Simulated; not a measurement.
# Sn2Th2Ni2, PBE +U with spin-orbit coupling: a self-consistent calculation at fixed positions

Program: an electronic-structure code (development build), plane waves with its own PAW datasets. The cell matches entry 1538067 of the Crystallography Open Database, at 0.977 times its volume per atom.

## Input

Lengths are in Å, energies in eV and positions fractional. Keys for the starting density, mixing and convergence are left out.

```yaml
crystal:
  lattice:
    - [3.24441, 6.48882, 3.24441]
    - [3.24441, 0.0, 3.24441]
    - [-3.24441, 0.0, 3.24441]
  atoms:
    - { symbol: Sn, position: [0.0, 0.5, 0.5] }
    - { symbol: Sn, position: [0.5, 0.5, 0.0] }
    - { symbol: Th, position: [0.25, 0.25, 0.0] }
    - { symbol: Th, position: [0.75, 0.25, 0.5] }
    - { symbol: Ni, position: [0.0, 0.0, 0.0], spin: 2, spin_axis: [-0.70711, 0.0, 0.70711] }
    - { symbol: Ni, position: [0.5, 0.0, 0.5], spin: 2, spin_axis: [-0.70711, 0.0, 0.70711] }
kpoints:
  mp_grid: { grid: [3, 5, 4], shift: [0.5, 0.5, 0.5] }
magnetization:
  noncollinear: true
  spin_orbit: true
scf:
  occupations: { method: fermi_dirac }
hamiltonian:
  pseudopotentials: { kind: paw_fr }
  xc: pbe
  hubbard:
    projectors: all-electron-ortho-atomic
    sites: [{ species: Ni, l: d, u_eff: 3.59 }]
basis:
  ecutwfc: 420
```

## Result

- Free energy: -50339.5606 eV per cell, -8389.9268 eV per atom (its zero depends on the PAW datasets)
- Energy extrapolated to zero smearing: -50339.5024 eV per cell
- Valence electrons: 88
- k-points at the start of the run: 30
- Spin: spinor wavefunctions, with every site's spin moment under 0.01 μB

Electrons near each atom are the smooth valence density's integral over a sphere (radii in Å: Sn 1.40, Th 1.40, Ni 1.38). The spheres may overlap, only waves up to 11 Å⁻¹ are summed, and the values aren't ionic charges.

| Atom | Electrons |
|---|---|
| Sn 1 | 12.70 |
| Sn 2 | 12.70 |
| Th 3 | 8.84 |
| Th 4 | 8.84 |
| Ni 5 | 17.61 |
| Ni 6 | 17.61 |

Eigenvalues of the Hubbard occupation matrices (spin and orbital together):

- Ni 5 3d: 0.87 0.87 0.87 0.87 0.91 0.91 0.92 0.92 0.92 0.92
- Ni 6 3d: 0.87 0.87 0.87 0.87 0.91 0.91 0.92 0.92 0.92 0.92

Long-wave Fourier components of the smooth valence density, as the integral over the cell of the density times exp(-iG·r), in electrons:

| h k l | d, Å | Re | Im |
|---|---|---|---|
| 2 1 0 | 3.746 | 10.7 | 11.1 |
| 0 1 0 | 3.746 | 10.7 | -11.1 |
| 1 0 -1 | 3.746 | 10.7 | -11.1 |
| 1 0 1 | 3.746 | 10.7 | -11.1 |
| 1 1 1 | 3.244 | 36.8 | 0.00 |
| 1 1 -1 | 3.244 | 36.8 | 0.00 |
| 2 0 0 | 3.244 | 36.8 | 0.00 |
| 3 1 -1 | 2.294 | 39.5 | 0.00 |
| 0 0 2 | 2.294 | 39.5 | 0.00 |
| 1 -1 1 | 2.294 | 39.5 | 0.00 |
| 1 -1 -1 | 2.294 | 39.5 | 0.00 |
| 2 2 0 | 2.294 | 39.5 | 0.00 |
| 3 1 1 | 2.294 | 39.5 | 0.00 |
| 0 1 2 | 1.956 | 10.6 | -1.73 |

This state isn't known to be the ground state.
